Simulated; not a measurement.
# Ni16Sb16, r2SCAN: a self-consistent calculation at fixed positions

Program: an electronic-structure code (development build), plane waves with its own PAW datasets. The cell is a slab in vacuum. It was generated, and needn't be a real material.

## Input

Lengths are in Å, energies in eV and positions fractional. Keys for the starting density, mixing and convergence are left out.

```yaml
crystal:
  lattice:
    - [3.960679, 0.0, 0.0]
    - [1.934527, -6.231507, 0.0]
    - [0.0, 0.0, 38.94648209]
  atoms:
    - { symbol: Ni, position: [0.776856, 0.734411, 0.26286007] }
    - { symbol: Ni, position: [0.421846, 0.461755, 0.34540243] }
    - { symbol: Ni, position: [0.9804, 0.136485, 0.41245723] }
    - { symbol: Ni, position: [0.635857, 0.856397, 0.484619] }
    - { symbol: Ni, position: [0.333924, 0.55418, 0.5630407] }
    - { symbol: Ni, position: [0.973133, 0.250892, 0.63499255] }
    - { symbol: Ni, position: [0.664625, 0.958701, 0.70823676] }
    - { symbol: Ni, position: [0.328615, 0.68021, 0.78175179] }
    - { symbol: Ni, position: [0.923969, 0.401681, 0.22021681] }
    - { symbol: Ni, position: [0.650998, 0.084343, 0.29755685] }
    - { symbol: Ni, position: [0.135367, 0.833558, 0.37089401] }
    - { symbol: Ni, position: [0.780825, 0.525467, 0.44604833] }
    - { symbol: Ni, position: [0.504285, 0.178303, 0.52512702] }
    - { symbol: Ni, position: [0.211, 0.918918, 0.5930191] }
    - { symbol: Ni, position: [0.722537, 0.58383, 0.66755888] }
    - { symbol: Ni, position: [0.485655, 0.306877, 0.74750369] }
    - { symbol: Sb, position: [0.567617, 0.127848, 0.23245462] }
    - { symbol: Sb, position: [0.196445, 0.819154, 0.30800074] }
    - { symbol: Sb, position: [0.850996, 0.512711, 0.37489369] }
    - { symbol: Sb, position: [0.536265, 0.231044, 0.45125705] }
    - { symbol: Sb, position: [0.196606, 0.90993, 0.53112334] }
    - { symbol: Sb, position: [0.736408, 0.624989, 0.60431228] }
    - { symbol: Sb, position: [0.416847, 0.337168, 0.67483235] }
    - { symbol: Sb, position: [0.091083, 0.0485, 0.75051147] }
    - { symbol: Sb, position: [0.253498, 0.693115, 0.21824821] }
    - { symbol: Sb, position: [0.898357, 0.385247, 0.28815375] }
    - { symbol: Sb, position: [0.542745, 0.075953, 0.36458441] }
    - { symbol: Sb, position: [0.190405, 0.772338, 0.4453697] }
    - { symbol: Sb, position: [0.862928, 0.478603, 0.51532171] }
    - { symbol: Sb, position: [0.521111, 0.234764, 0.58741698] }
    - { symbol: Sb, position: [0.15096, 0.889147, 0.6633637] }
    - { symbol: Sb, position: [0.828222, 0.556917, 0.73362418] }
kpoints:
  mp_grid: { grid: [5, 3, 1], shift: [0.0, 0.0, 0.0] }
magnetization:
  spin_polarized: false
scf:
  occupations: { method: fermi_dirac }
  lower_state_search: "off"
hamiltonian:
  pseudopotentials: { kind: paw }
  xc: r2scan
efield:
  axis: 3
  dipole_correction: true
  amplitude: 0.092
basis:
  ecutwfc: 500
```

## Result

- Free energy: -197509.1224 eV per cell, -6172.1601 eV per atom (its zero depends on the PAW datasets)
- Energy extrapolated to zero smearing: -197508.8227 eV per cell
- Valence electrons: 528
- k-points at the start of the run: 8
- Spin: not polarised

Electrons near each atom are the smooth valence density's integral over a sphere (radii in Å: Ni 1.38, Sb 1.40). The spheres may overlap, only waves up to 11 Å⁻¹ are summed, and the values aren't ionic charges.

| Atom | Electrons |
|---|---|
| Ni 1 | 17.90 |
| Ni 2 | 18.14 |
| Ni 3 | 17.91 |
| Ni 4 | 17.92 |
| Ni 5 | 18.18 |
| Ni 6 | 17.95 |
| Ni 7 | 17.72 |
| Ni 8 | 17.21 |
| Ni 9 | 17.55 |
| Ni 10 | 17.90 |
| Ni 11 | 17.92 |
| Ni 12 | 17.90 |
| Ni 13 | 17.82 |
| Ni 14 | 17.83 |
| Ni 15 | 18.06 |
| Ni 16 | 17.75 |
| Sb 17 | 13.09 |
| Sb 18 | 13.24 |
| Sb 19 | 13.37 |
| Sb 20 | 13.24 |
| Sb 21 | 13.30 |
| Sb 22 | 13.30 |
| Sb 23 | 13.26 |
| Sb 24 | 13.19 |
| Sb 25 | 13.07 |
| Sb 26 | 13.15 |
| Sb 27 | 13.26 |
| Sb 28 | 13.26 |
| Sb 29 | 13.08 |
| Sb 30 | 13.36 |
| Sb 31 | 13.18 |
| Sb 32 | 13.17 |

Long-wave Fourier components of the smooth valence density, as its integral over the cell times exp(-iG·r), in electrons:

| h k l | d, Å | Re | Im |
|---|---|---|---|
| 0 0 1 | 38.947 | -271 | -8.20 |
| 0 0 2 | 19.473 | -78.1 | -7.87 |
| 0 0 3 | 12.982 | 60.4 | 8.04 |
| 0 0 4 | 9.737 | 59.1 | 8.04 |
| 0 0 5 | 7.789 | 2.08 | 3.00 |
| 0 0 6 | 6.491 | -47.0 | -15.4 |
| 0 1 0 | 6.231 | -13.3 | 6.66 |
| 0 1 1 | 6.153 | -0.66 | -1.07 |
| 0 1 -1 | 6.153 | -7.73 | 1.54 |
| 0 1 2 | 5.935 | 3.28 | 7.84 |
| 0 1 -2 | 5.935 | 22.9 | -11.2 |
| 0 1 3 | 5.618 | 6.39 | -14.8 |
| 0 1 -3 | 5.618 | 7.05 | -2.61 |
| 0 0 7 | 5.564 | -22.6 | -5.46 |

This state isn't known to be the ground state.
